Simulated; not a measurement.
# K2Cu2O4, LDA: a self-consistent calculation at fixed positions

Program: an electronic-structure code (development build), plane waves with its own PAW datasets. The cell matches entry 1527505 of the Crystallography Open Database, at 0.964 times its volume per atom.

## Input

Lengths are in Å, energies in eV and positions fractional. Keys for the starting density, mixing and convergence are left out.

```yaml
crystal:
  lattice:
    - [2.15807353, 5.80260045, 0.0]
    - [2.15807353, -5.80260045, 0.0]
    - [0.0, 0.0, -5.35320757]
  atoms:
    - { symbol: K, position: [0.3, 0.7, 0.75] }
    - { symbol: K, position: [0.7, 0.3, 0.25] }
    - { symbol: Cu, position: [0.0, 0.0, 0.75], spin: 1, spin_axis: [-0.85331, 0.50349, 0.13551] }
    - { symbol: Cu, position: [0.0, 0.0, 0.25], spin: 1, spin_axis: [-0.00409, 0.24542, 0.96941] }
    - { symbol: O, position: [0.106, 0.894, 0.0] }
    - { symbol: O, position: [0.894, 0.106, 0.5] }
    - { symbol: O, position: [0.894, 0.106, 0.0] }
    - { symbol: O, position: [0.106, 0.894, 0.5] }
kpoints:
  mp_grid: { grid: [5, 5, 4], shift: [0.0, 0.0, 0.5] }
magnetization:
  noncollinear: true
  spin_orbit: false
scf:
  occupations: { method: fermi_dirac }
hamiltonian:
  pseudopotentials: { kind: paw }
  xc: lda
basis:
  ecutwfc: 420
```

## Result

- Free energy: -18323.1433 eV per cell, -2290.3929 eV per atom (its zero depends on the PAW datasets)
- Energy extrapolated to zero smearing: -18323.1394 eV per cell
- Valence electrons: 80
- k-points at the start of the run: 18
- Spin: spinor wavefunctions, with every site's spin moment under 0.01 μB

Electrons near each atom are the smooth valence density's integral over a sphere (radii in Å: K 1.40, Cu 1.40, O 0.95). The spheres may overlap, only waves up to 11 Å⁻¹ are summed, and the values aren't ionic charges.

| Atom | Electrons |
|---|---|
| K 1 | 7.88 |
| K 2 | 7.88 |
| Cu 3 | 20.03 |
| Cu 4 | 20.03 |
| O 5 | 5.61 |
| O 6 | 5.61 |
| O 7 | 5.61 |
| O 8 | 5.61 |

Long-wave Fourier components of the smooth valence density, as its integral over the cell times exp(-iG·r), in electrons:

| h k l | d, Å | Re | Im |
|---|---|---|---|
| 1 -1 0 | 5.803 | 28.1 | 0.00 |
| 0 1 0 | 4.045 | 44.4 | 0.00 |
| 1 0 0 | 4.045 | 44.4 | 0.00 |
| 1 -1 1 | 3.935 | -7.30 | 0.00 |
| 1 -1 -1 | 3.935 | 7.30 | 0.00 |
| 0 1 1 | 3.228 | -10.3 | 0.00 |
| 0 1 -1 | 3.228 | 10.3 | 0.00 |
| 1 0 1 | 3.228 | 10.3 | 0.00 |
| 1 0 -1 | 3.228 | -10.3 | 0.00 |
| 2 -2 0 | 2.901 | 15.6 | 0.00 |
| 1 -2 0 | 2.881 | 28.8 | 0.00 |
| 2 -1 0 | 2.881 | 28.8 | 0.00 |
| 0 0 2 | 2.677 | -19.7 | 0.00 |
| 2 -2 1 | 2.551 | 8.14 | 0.00 |

This state isn't known to be the ground state.
